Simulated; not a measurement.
# Ir4Mo2, PBE with spin-orbit coupling: a self-consistent calculation at fixed positions

Program: an electronic-structure code (development build), plane waves with its own PAW datasets. The cell is a known structure type with other elements put in, at an estimated volume. It was generated, and needn't be a real material.

## Input

Lengths are in Å, energies in eV and positions fractional. Keys for the starting density, mixing and convergence are left out.

```yaml
crystal:
  lattice:
    - [3.3711, 0.0, 0.0]
    - [0.0, 5.174357, 0.0]
    - [0.0, 0.0, 5.08615]
  atoms:
    - { symbol: Ir, position: [0.0, 0.347, 0.258], spin: 1, spin_axis: [0.0, 0.0, 1.0] }
    - { symbol: Ir, position: [0.5, 0.153, 0.758], spin: 1, spin_axis: [0.0, 0.0, 1.0] }
    - { symbol: Ir, position: [0.0, 0.653, 0.742], spin: 1, spin_axis: [0.0, 0.0, 1.0] }
    - { symbol: Ir, position: [0.5, 0.847, 0.242], spin: 1, spin_axis: [0.0, 0.0, 1.0] }
    - { symbol: Mo, position: [0.0, 0.0, 0.0], spin: 2, spin_axis: [0.0, 0.0, 1.0] }
    - { symbol: Mo, position: [0.5, 0.5, 0.5], spin: 2, spin_axis: [0.0, 0.0, 1.0] }
kpoints:
  mp_grid: { grid: [5, 4, 4], shift: [0.5, 0.0, 0.5] }
magnetization:
  noncollinear: true
  spin_orbit: true
scf:
  occupations: { method: fermi_dirac }
hamiltonian:
  pseudopotentials: { kind: paw_fr }
  xc: pbe
basis:
  ecutwfc: 420
```

## Result

- Free energy: -57767.9628 eV per cell, -9627.9938 eV per atom (its zero depends on the PAW datasets)
- Energy extrapolated to zero smearing: -57767.8959 eV per cell
- Valence electrons: 96
- k-points at the start of the run: 18
- Spin: spinor wavefunctions, with every site's spin moment under 0.01 μB

Electrons near each atom are the smooth valence density's integral over a sphere (radii in Å: Ir 1.40, Mo 1.40). The spheres may overlap, only waves up to 11 Å⁻¹ are summed, and the values aren't ionic charges.

| Atom | Electrons |
|---|---|
| Ir 1 | 16.75 |
| Ir 2 | 16.75 |
| Ir 3 | 16.75 |
| Ir 4 | 16.75 |
| Mo 5 | 14.83 |
| Mo 6 | 14.83 |

Long-wave Fourier components of the smooth valence density, as its integral over the cell times exp(-iG·r), in electrons:

| h k l | d, Å | Re | Im |
|---|---|---|---|
| 0 1 1 | 3.627 | 19.7 | 0.00 |
| 0 1 -1 | 3.627 | 19.7 | 0.00 |
| 1 1 0 | 2.825 | -6.79 | 0.00 |
| 1 -1 0 | 2.825 | -6.79 | 0.00 |
| 1 0 1 | 2.810 | 12.5 | 0.00 |
| 1 0 -1 | 2.810 | 12.5 | 0.00 |
| 0 2 0 | 2.587 | 1.46 | 0.00 |
| 0 0 2 | 2.543 | -20.1 | 0.00 |
| 1 1 1 | 2.469 | -26.1 | 0.00 |
| 1 1 -1 | 2.469 | 26.1 | 0.00 |
| 1 -1 1 | 2.469 | 26.1 | 0.00 |
| 1 -1 -1 | 2.469 | -26.1 | 0.00 |
| 0 2 1 | 2.306 | 27.2 | 0.00 |
| 0 2 -1 | 2.306 | -27.2 | 0.00 |

This state isn't known to be the ground state.
